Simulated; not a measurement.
# Mn2, PBE with spin-orbit coupling: a self-consistent calculation at fixed positions

Program: an electronic-structure code (development build), plane waves with its own PAW datasets. The cell is a known structure type with other elements put in, at an estimated volume. It was generated, and needn't be a real material.

## Input

Lengths are in Å, energies in eV and positions fractional. Keys for the starting density, mixing and convergence are left out.

```yaml
crystal:
  lattice:
    - [3.00369662, 0.0, 0.0]
    - [0.0, 3.00369662, 0.0]
    - [0.0, 0.0, 3.00369662]
  atoms:
    - { symbol: Mn, position: [0.0, 0.0, 0.0], spin: 3.94, spin_axis: [-0.45957, -0.14126, -0.87683] }
    - { symbol: Mn, position: [0.5, 0.5, 0.5], spin: 3.94, spin_axis: [-0.81038, 0.53795, -0.23216] }
kpoints:
  mp_grid: { grid: [6, 6, 6], shift: [0.5, 0.5, 0.5] }
magnetization:
  noncollinear: true
  spin_orbit: true
scf:
  occupations: { method: fermi_dirac, width: 0.1061 }
hamiltonian:
  pseudopotentials: { kind: paw_fr }
  xc: pbe
basis:
  ecutwfc: 420
```

## Result

The moments were held by a constraint that the input above leaves out: spin_locking {"lock_directions": true}.

- Free energy: -7797.2500 eV per cell, -3898.6250 eV per atom (its zero depends on the PAW datasets)
- Energy extrapolated to zero smearing: -7797.1666 eV per cell
- Valence electrons: 30
- k-points at the start of the run: 108
- Spin: spinor wavefunctions
- Total spin moment of the cell: about (-2.6, 0.8, -2.2) μB

Electrons near each atom are the smooth valence density's integral over a sphere (radii in Å: Mn 1.40). The spheres may overlap, only waves up to 11 Å⁻¹ are summed, and the values aren't ionic charges. The spin moments are the program's own, under a smooth weight round each atom that overlaps its neighbours', so an atom can show some of a neighbour's spin and they needn't add up to the total.

| Atom | Electrons | Spin moment (x, y, z), μB |
|---|---|---|
| Mn 1 | 14.54 | -0.90, -0.24, -1.66 |
| Mn 2 | 14.54 | -1.54, 1.01, -0.47 |

Long-wave Fourier components of the smooth valence density, as its integral over the cell times exp(-iG·r), in electrons:

| h k l | d, Å | Re | Im |
|---|---|---|---|
| 0 1 1 | 2.124 | 15.8 | 0.00 |
| 0 1 -1 | 2.124 | 15.8 | 0.00 |
| 1 0 1 | 2.124 | 15.8 | 0.00 |
| 1 0 -1 | 2.124 | 15.8 | 0.00 |
| 1 1 0 | 2.124 | 15.8 | 0.00 |
| 1 -1 0 | 2.124 | 15.8 | 0.00 |
| 0 0 2 | 1.502 | 10.4 | 0.00 |
| 0 2 0 | 1.502 | 10.4 | 0.00 |
| 2 0 0 | 1.502 | 10.4 | 0.00 |
| 1 1 2 | 1.226 | 7.16 | 0.00 |
| 1 1 -2 | 1.226 | 7.16 | 0.00 |
| 1 2 1 | 1.226 | 7.16 | 0.00 |
| 1 2 -1 | 1.226 | 7.16 | 0.00 |
| 1 -2 1 | 1.226 | 7.16 | 0.00 |
